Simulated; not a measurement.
# Co2O2, PBE with spin-orbit coupling: a self-consistent calculation at fixed positions

Program: an electronic-structure code (development build), plane waves with its own PAW datasets. The cell is a known structure type with other elements put in, at an estimated volume. It was generated, and needn't be a real material.

## Input

Lengths are in Å, energies in eV and positions fractional. Keys for the starting density, mixing and convergence are left out.

```yaml
crystal:
  lattice:
    - [3.100701, 0.0, 0.0]
    - [-1.550351, 2.685289, 0.0]
    - [0.0, 0.0, 4.969329]
  atoms:
    - { symbol: Co, position: [0.66667, 0.33333, 0.0], spin: 2.22, spin_axis: [0.0, 0.0, 1.0] }
    - { symbol: Co, position: [0.33334, 0.66667, 0.5], spin: 2.22, spin_axis: [0.86603, 0.0, -0.5] }
    - { symbol: O, position: [0.66667, 0.33333, 0.345] }
    - { symbol: O, position: [0.33334, 0.66667, 0.845] }
kpoints:
  mp_grid: { grid: [7, 7, 4], shift: [0.0, 0.0, 0.5] }
magnetization:
  noncollinear: true
  spin_orbit: true
scf:
  occupations: { method: fermi_dirac }
hamiltonian:
  pseudopotentials: { kind: paw_fr }
  xc: pbe
basis:
  ecutwfc: 420
```

## Result

The moments were held by a constraint that the input above leaves out: spin_locking {"lock_directions": true}.

- Free energy: -11384.8646 eV per cell, -2846.2162 eV per atom (its zero depends on the PAW datasets)
- Energy extrapolated to zero smearing: -11384.8054 eV per cell
- Valence electrons: 46
- k-points at the start of the run: 196
- Spin: spinor wavefunctions
- Total spin moment of the cell: about (2.0, 0.0, 1.1) μB

Electrons near each atom are the smooth valence density's integral over a sphere (radii in Å: Co 1.39, O 0.95). The spheres may overlap, only waves up to 11 Å⁻¹ are summed, and the values aren't ionic charges. The spin moments are the program's own, under a smooth weight round each atom that overlaps its neighbours', so an atom can show some of a neighbour's spin and they needn't add up to the total.

| Atom | Electrons | Spin moment (x, y, z), μB |
|---|---|---|
| Co 1 | 17.57 | 0.03, 0.00, 1.93 |
| Co 2 | 17.57 | 1.69, 0.00, -0.95 |
| O 3 | 5.82 | 0.34, 0.00, 0.07 |
| O 4 | 5.82 | 0.23, 0.00, 0.26 |

Long-wave Fourier components of the smooth valence density, as its integral over the cell times exp(-iG·r), in electrons:

| h k l | d, Å | Re | Im |
|---|---|---|---|
| 0 1 0 | 2.685 | -15.9 | 0.00 |
| 1 -1 0 | 2.685 | -15.9 | 0.00 |
| 1 0 0 | 2.685 | -15.9 | 0.00 |
| 0 0 2 | 2.485 | 19.8 | 7.18 |
| 0 1 1 | 2.362 | -5.28 | -15.3 |
| 0 1 -1 | 2.362 | 5.28 | -15.3 |
| 1 -1 1 | 2.362 | -5.28 | -15.3 |
| 1 -1 -1 | 2.362 | 5.28 | -15.3 |
| 1 0 1 | 2.362 | 5.28 | 15.3 |
| 1 0 -1 | 2.362 | -5.28 | 15.3 |
| 0 1 2 | 1.824 | -7.91 | -2.38 |
| 0 1 -2 | 1.824 | -7.91 | 2.38 |
| 1 -1 2 | 1.824 | -7.91 | -2.38 |
| 1 -1 -2 | 1.824 | -7.91 | 2.38 |
